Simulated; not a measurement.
# Te4K4Zn2, r2SCAN: a self-consistent calculation at fixed positions

Program: an electronic-structure code (development build), plane waves with its own PAW datasets. The cell is a known structure type with other elements put in, at an estimated volume. It was generated, and needn't be a real material.

## Input

Lengths are in Å, energies in eV and positions fractional. Keys for the starting density, mixing and convergence are left out.

```yaml
crystal:
  lattice:
    - [0.0, 0.0, 6.994037]
    - [7.609691, 0.0, 0.0]
    - [3.804846, 7.176698, -3.497018]
  atoms:
    - { symbol: Te, position: [0.8911, 0.31, 0.7822] }
    - { symbol: Te, position: [0.1089, 0.69, 0.2178] }
    - { symbol: Te, position: [0.6089, 0.0922, 0.2178] }
    - { symbol: Te, position: [0.3911, 0.9078, 0.7822] }
    - { symbol: K, position: [0.1445, 0.1835, 0.289] }
    - { symbol: K, position: [0.8555, 0.8165, 0.711] }
    - { symbol: K, position: [0.3555, 0.4725, 0.711] }
    - { symbol: K, position: [0.6445, 0.5275, 0.289] }
    - { symbol: Zn, position: [0.25, 0.0, 0.0] }
    - { symbol: Zn, position: [0.75, 0.0, 0.0] }
kpoints:
  mp_grid: { grid: [3, 3, 3], shift: [0.0, 0.0, 0.0] }
magnetization:
  spin_polarized: false
scf:
  occupations: { method: fermi_dirac }
  lower_state_search: "off"
hamiltonian:
  pseudopotentials: { kind: paw }
  xc: r2scan
basis:
  ecutwfc: 500
```

## Result

- Free energy: -40810.7497 eV per cell, -4081.0750 eV per atom (its zero depends on the PAW datasets)
- Energy extrapolated to zero smearing: -40810.7497 eV per cell
- Valence electrons: 124
- k-points at the start of the run: 8
- Spin: not polarised

Electrons near each atom are the smooth valence density's integral over a sphere (radii in Å: Te 1.40, K 1.40, Zn 1.40). The spheres may overlap, only waves up to 11 Å⁻¹ are summed, and the values aren't ionic charges.

| Atom | Electrons |
|---|---|
| Te 1 | 14.13 |
| Te 2 | 14.13 |
| Te 3 | 14.13 |
| Te 4 | 14.13 |
| K 5 | 7.81 |
| K 6 | 7.81 |
| K 7 | 7.81 |
| K 8 | 7.81 |
| Zn 9 | 11.01 |
| Zn 10 | 11.01 |

Long-wave Fourier components of the smooth valence density, as its integral over the cell times exp(-iG·r), in electrons:

| h k l | d, Å | Re | Im |
|---|---|---|---|
| 0 0 1 | 7.177 | 26.3 | 0.00 |
| 0 1 0 | 6.723 | 26.4 | 0.00 |
| 0 1 1 | 6.723 | 26.4 | 0.00 |
| 1 -1 0 | 4.184 | -23.0 | 0.00 |
| 1 1 1 | 4.184 | 23.0 | 0.00 |
| 1 1 -1 | 4.184 | -23.0 | 0.00 |
| 1 -1 -2 | 4.184 | 23.0 | 0.00 |
| 0 1 2 | 4.050 | 23.1 | 0.00 |
| 0 1 -1 | 4.050 | 23.1 | 0.00 |
| 0 2 1 | 3.805 | -31.6 | 0.00 |
| 0 0 2 | 3.588 | -42.0 | 0.00 |
| 2 0 -1 | 3.497 | 47.4 | 0.00 |
| 0 2 0 | 3.362 | 13.9 | 0.00 |
| 0 2 2 | 3.362 | 13.9 | 0.00 |

This state isn't known to be the ground state.
